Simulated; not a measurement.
# Na2As4Pt2K4, a composed functional: a self-consistent calculation at fixed positions

Program: an electronic-structure code (development build), plane waves with its own PAW datasets. The cell is a known structure type with other elements put in, at an estimated volume, with no exact symmetry. It was generated, and needn't be a real material.

## Input

Lengths are in Å, energies in eV and positions fractional. Keys for the starting density, mixing and convergence are left out.

```yaml
crystal:
  lattice:
    - [-0.00220508, 0.00615518, 6.87980131]
    - [6.82351665, 0.01834726, -0.00220107]
    - [3.43357458, 7.66445083, -3.43406471]
  atoms:
    - { symbol: Na, position: [0.243294, 0.999403, 0.991785] }
    - { symbol: Na, position: [0.756607, 0.979331, 0.022751] }
    - { symbol: As, position: [0.601009, 0.614191, 0.204178] }
    - { symbol: As, position: [0.393838, 0.392083, 0.802391] }
    - { symbol: As, position: [0.909462, 0.841553, 0.786016] }
    - { symbol: As, position: [0.075256, 0.168174, 0.200925] }
    - { symbol: Pt, position: [0.753955, 0.471972, 0.000866] }
    - { symbol: Pt, position: [0.229229, 0.502191, 0.990339] }
    - { symbol: K, position: [0.83853, 0.414319, 0.641262] }
    - { symbol: K, position: [0.18984, 0.585017, 0.356932] }
    - { symbol: K, position: [0.648253, 0.066643, 0.359152] }
    - { symbol: K, position: [0.304632, 0.951244, 0.632782] }
kpoints:
  mp_grid: { grid: [3, 3, 3], shift: [0.5, 0.5, 0.5] }
magnetization:
  spin_polarized: false
scf:
  occupations: { method: fermi_dirac, width: 0.0288 }
  lower_state_search: "off"
hamiltonian:
  pseudopotentials: { kind: paw }
  xc: { exchange: { rpbe: 0.2, pbe: 0.8 }, correlation: pbe }
basis:
  ecutwfc: 420
```

## Result

- Free energy: -53612.0858 eV per cell, -4467.6738 eV per atom (its zero depends on the PAW datasets)
- Energy extrapolated to zero smearing: -53612.0723 eV per cell
- Valence electrons: 150
- k-points at the start of the run: 14
- Spin: not polarised

Electrons near each atom are the smooth valence density's integral over a sphere (radii in Å: Na 1.40, As 1.40, Pt 1.40, K 1.40). The spheres may overlap, only waves up to 11 Å⁻¹ are summed, and the values aren't ionic charges.

| Atom | Electrons |
|---|---|
| Na 1 | 8.33 |
| Na 2 | 8.33 |
| As 3 | 13.82 |
| As 4 | 13.88 |
| As 5 | 13.84 |
| As 6 | 13.91 |
| Pt 7 | 16.70 |
| Pt 8 | 16.67 |
| K 9 | 7.84 |
| K 10 | 7.83 |
| K 11 | 7.84 |
| K 12 | 7.83 |

Long-wave Fourier components of the smooth valence density, as its integral over the cell times exp(-iG·r), in electrons:

| h k l | d, Å | Re | Im |
|---|---|---|---|
| 0 0 1 | 7.658 | 45.6 | -0.05 |
| 1 0 0 | 6.280 | 4.85 | -0.68 |
| 1 0 -1 | 6.271 | -1.66 | -2.03 |
| 0 1 1 | 6.245 | -22.8 | -3.16 |
| 0 1 0 | 6.220 | -21.0 | -2.28 |
| 1 -1 -1 | 4.846 | -1.98 | 0.23 |
| 1 1 0 | 4.843 | 5.62 | -0.23 |
| 1 0 1 | 4.103 | 6.93 | 2.76 |
| 1 1 1 | 4.103 | -23.1 | -0.43 |
| 1 -1 -2 | 4.100 | -29.9 | -0.68 |
| 0 1 2 | 4.098 | -10.3 | -6.68 |
| 1 0 -2 | 4.096 | -6.92 | 2.94 |
| 1 -1 0 | 4.090 | 21.7 | 1.56 |
| 1 1 -1 | 4.084 | 27.8 | 0.22 |

This state isn't known to be the ground state.
